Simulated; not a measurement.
# S4Br4Sb4, a composed functional: a self-consistent calculation at fixed positions

Program: an electronic-structure code (development build), plane waves with its own PAW datasets. The cell is strained, with displaced atoms. It was generated, and needn't be a real material.

## Input

Lengths are in Å, energies in eV and positions fractional. Keys for the starting density, mixing and convergence are left out.

```yaml
crystal:
  lattice:
    - [8.30146, 0.000404, -0.000468]
    - [0.000478, 9.811887, -0.001952]
    - [-0.000225, -0.000795, 3.997557]
  atoms:
    - { symbol: S, position: [0.832686, 0.101602, 0.282497] }
    - { symbol: S, position: [0.18145, 0.938672, 0.754777] }
    - { symbol: S, position: [0.331173, 0.412249, 0.235808] }
    - { symbol: S, position: [0.685076, 0.594048, 0.726006] }
    - { symbol: Br, position: [0.501344, 0.839215, 0.211047] }
    - { symbol: Br, position: [0.484066, 0.176186, 0.722839] }
    - { symbol: Br, position: [0.02571, 0.643826, 0.288597] }
    - { symbol: Br, position: [0.992782, 0.346003, 0.731173] }
    - { symbol: Sb, position: [0.106626, 0.134278, 0.290488] }
    - { symbol: Sb, position: [0.861623, 0.843414, 0.778479] }
    - { symbol: Sb, position: [0.632592, 0.325699, 0.279454] }
    - { symbol: Sb, position: [0.383722, 0.666175, 0.768024] }
kpoints:
  mp_grid: { grid: [2, 2, 5], shift: [0.0, 0.5, 0.5] }
magnetization:
  spin_polarized: false
scf:
  occupations: { method: fermi_dirac }
  lower_state_search: "off"
hamiltonian:
  pseudopotentials: { kind: paw }
  xc: { exchange: { b88: 0.44, slater: 0.56 }, correlation: lyp }
basis:
  ecutwfc: 420
```

## Result

- Free energy: -39868.8890 eV per cell, -3322.4074 eV per atom (its zero depends on the PAW datasets)
- Energy extrapolated to zero smearing: -39868.8759 eV per cell
- Valence electrons: 112
- k-points at the start of the run: 10
- Spin: not polarised

Electrons near each atom are the smooth valence density's integral over a sphere (radii in Å: S 1.32, Br 1.40, Sb 1.40). The spheres may overlap, only waves up to 11 Å⁻¹ are summed, and the values aren't ionic charges.

| Atom | Electrons |
|---|---|
| S 1 | 5.31 |
| S 2 | 5.12 |
| S 3 | 5.06 |
| S 4 | 5.11 |
| Br 5 | 6.05 |
| Br 6 | 6.04 |
| Br 7 | 5.92 |
| Br 8 | 5.98 |
| Sb 9 | 12.98 |
| Sb 10 | 12.68 |
| Sb 11 | 12.82 |
| Sb 12 | 12.80 |

Long-wave Fourier components of the smooth valence density, as its integral over the cell times exp(-iG·r), in electrons:

| h k l | d, Å | Re | Im |
|---|---|---|---|
| 0 1 0 | 9.812 | 2.43 | -0.76 |
| 1 0 0 | 8.302 | 0.34 | 1.63 |
| 1 1 0 | 6.338 | 16.9 | -2.38 |
| 1 -1 0 | 6.337 | 13.9 | 1.28 |
| 0 2 0 | 4.906 | -18.4 | -2.49 |
| 1 2 0 | 4.224 | -9.49 | -7.40 |
| 1 -2 0 | 4.223 | 23.0 | -2.38 |
| 2 0 0 | 4.151 | 8.66 | 0.78 |
| 0 0 1 | 3.998 | -3.62 | 0.45 |
| 2 1 0 | 3.823 | -26.1 | -3.09 |
| 2 -1 0 | 3.823 | 25.6 | 0.83 |
| 0 1 -1 | 3.703 | 27.9 | 8.15 |
| 0 1 1 | 3.702 | -27.2 | 6.02 |
| 1 0 -1 | 3.602 | -2.27 | 1.46 |

This state isn't known to be the ground state.
